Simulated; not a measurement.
# AgCd2Au, r2SCAN: a self-consistent calculation at fixed positions

Program: an electronic-structure code (development build), plane waves with its own PAW datasets. The cell matches entry 2310024 of the Crystallography Open Database, at 0.978 times its volume per atom.

## Input

Lengths are in Å, energies in eV and positions fractional. Keys for the starting density, mixing and convergence are left out.

```yaml
crystal:
  lattice:
    - [0.0, 3.29871, 3.29871]
    - [3.29871, 0.0, 3.29871]
    - [3.29871, 3.29871, 0.0]
  atoms:
    - { symbol: Ag, position: [0.0, 0.0, 0.0] }
    - { symbol: Cd, position: [0.25, 0.25, 0.25] }
    - { symbol: Cd, position: [0.75, 0.75, 0.75] }
    - { symbol: Au, position: [0.5, 0.5, 0.5] }
kpoints:
  mp_grid: { grid: [5, 5, 5], shift: [0.0, 0.0, 0.0] }
magnetization:
  spin_polarized: false
scf:
  occupations: { method: methfessel_paxton, width: 0.0905 }
  lower_state_search: "off"
hamiltonian:
  pseudopotentials: { kind: paw }
  xc: r2scan
basis:
  ecutwfc: 500
```

## Result

- Free energy: -37304.4011 eV per cell, -9326.1003 eV per atom (its zero depends on the PAW datasets)
- Energy extrapolated to zero smearing: -37304.3996 eV per cell
- Valence electrons: 78
- k-points at the start of the run: 10
- Spin: not polarised

Electrons near each atom are the smooth valence density's integral over a sphere (radii in Å: Ag 1.40, Cd 1.40, Au 1.40). The spheres may overlap, only waves up to 11 Å⁻¹ are summed, and the values aren't ionic charges.

| Atom | Electrons |
|---|---|
| Ag 1 | 18.13 |
| Cd 2 | 18.83 |
| Cd 3 | 18.83 |
| Au 4 | 17.93 |

Long-wave Fourier components of the smooth valence density, as the integral over the cell of the density times exp(-iG·r), in electrons:

| h k l | d, Å | Re | Im |
|---|---|---|---|
| 0 1 0 | 3.809 | 0.61 | 0.00 |
| 1 0 0 | 3.809 | 0.61 | 0.00 |
| 0 0 1 | 3.809 | 0.61 | 0.00 |
| 1 1 1 | 3.809 | 0.61 | 0.00 |
| 1 1 0 | 3.299 | -2.40 | 0.00 |
| 0 1 1 | 3.299 | -2.40 | 0.00 |
| 1 0 1 | 3.299 | -2.40 | 0.00 |
| 0 1 -1 | 2.333 | 40.9 | 0.00 |
| 1 0 -1 | 2.333 | 40.9 | 0.00 |
| 1 2 1 | 2.333 | 40.9 | 0.00 |
| 1 -1 0 | 2.333 | 40.9 | 0.00 |
| 2 1 1 | 2.333 | 40.9 | 0.00 |
| 1 1 2 | 2.333 | 40.9 | 0.00 |
| 0 2 1 | 1.989 | 1.34 | 0.00 |

This state isn't known to be the ground state.
